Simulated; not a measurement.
# Sn2O4, RPBE: a self-consistent calculation at fixed positions

Program: an electronic-structure code (development build), plane waves with its own PAW datasets. The cell is strained, with displaced atoms. It was generated, and needn't be a real material.

## Input

Lengths are in Å, energies in eV and positions fractional. Keys for the starting density, mixing and convergence are left out.

```yaml
crystal:
  lattice:
    - [4.702861, -0.04572, 0.084663]
    - [-0.04572, 4.812135, 0.024884]
    - [0.056945, 0.016738, 3.138936]
  atoms:
    - { symbol: Sn, position: [0.017135, 0.996978, 0.012132] }
    - { symbol: Sn, position: [0.480055, 0.480084, 0.507] }
    - { symbol: O, position: [0.325445, 0.328001, 0.935902] }
    - { symbol: O, position: [0.197021, 0.783277, 0.560373] }
    - { symbol: O, position: [0.705184, 0.680768, 0.959046] }
    - { symbol: O, position: [0.792587, 0.202237, 0.480811] }
kpoints:
  mp_grid: { grid: [4, 4, 6], shift: [0.5, 0.0, 0.0] }
magnetization:
  spin_polarized: false
scf:
  occupations: { method: fermi_dirac }
  lower_state_search: "off"
hamiltonian:
  pseudopotentials: { kind: paw }
  xc: rpbe
total_charge: 1
basis:
  ecutwfc: 420
```

## Result

- Free energy: -14348.1799 eV per cell, -2391.3633 eV per atom (its zero depends on the PAW datasets)
- Energy extrapolated to zero smearing: -14348.1067 eV per cell
- Valence electrons: 51
- k-points at the start of the run: 48
- Spin: not polarised

Electrons near each atom are the smooth valence density's integral over a sphere (radii in Å: Sn 1.40, O 0.95). The spheres may overlap, only waves up to 11 Å⁻¹ are summed, and the values aren't ionic charges.

| Atom | Electrons |
|---|---|
| Sn 1 | 12.45 |
| Sn 2 | 13.48 |
| O 3 | 5.97 |
| O 4 | 5.72 |
| O 5 | 5.60 |
| O 6 | 5.65 |

Long-wave Fourier components of the smooth valence density, as its integral over the cell times exp(-iG·r), in electrons:

| h k l | d, Å | Re | Im |
|---|---|---|---|
| 0 1 0 | 4.811 | -2.05 | -0.90 |
| 1 0 0 | 4.700 | -0.77 | -1.99 |
| 1 -1 0 | 3.395 | 18.9 | -1.66 |
| 1 1 0 | 3.330 | 20.2 | 2.97 |
| 0 0 1 | 3.137 | -0.15 | 3.91 |
| 1 0 1 | 2.654 | 11.6 | -1.35 |
| 0 1 1 | 2.641 | 7.50 | -0.55 |
| 0 1 -1 | 2.615 | 10.2 | 3.19 |
| 1 0 -1 | 2.567 | 6.58 | 1.66 |
| 0 2 0 | 2.406 | 2.04 | 1.63 |
| 2 0 0 | 2.350 | 1.38 | 0.88 |
| 1 -1 1 | 2.326 | 13.7 | -0.11 |
| 1 1 1 | 2.322 | -12.2 | -3.01 |
| 1 -1 -1 | 2.283 | 11.5 | -2.76 |

This state isn't known to be the ground state.
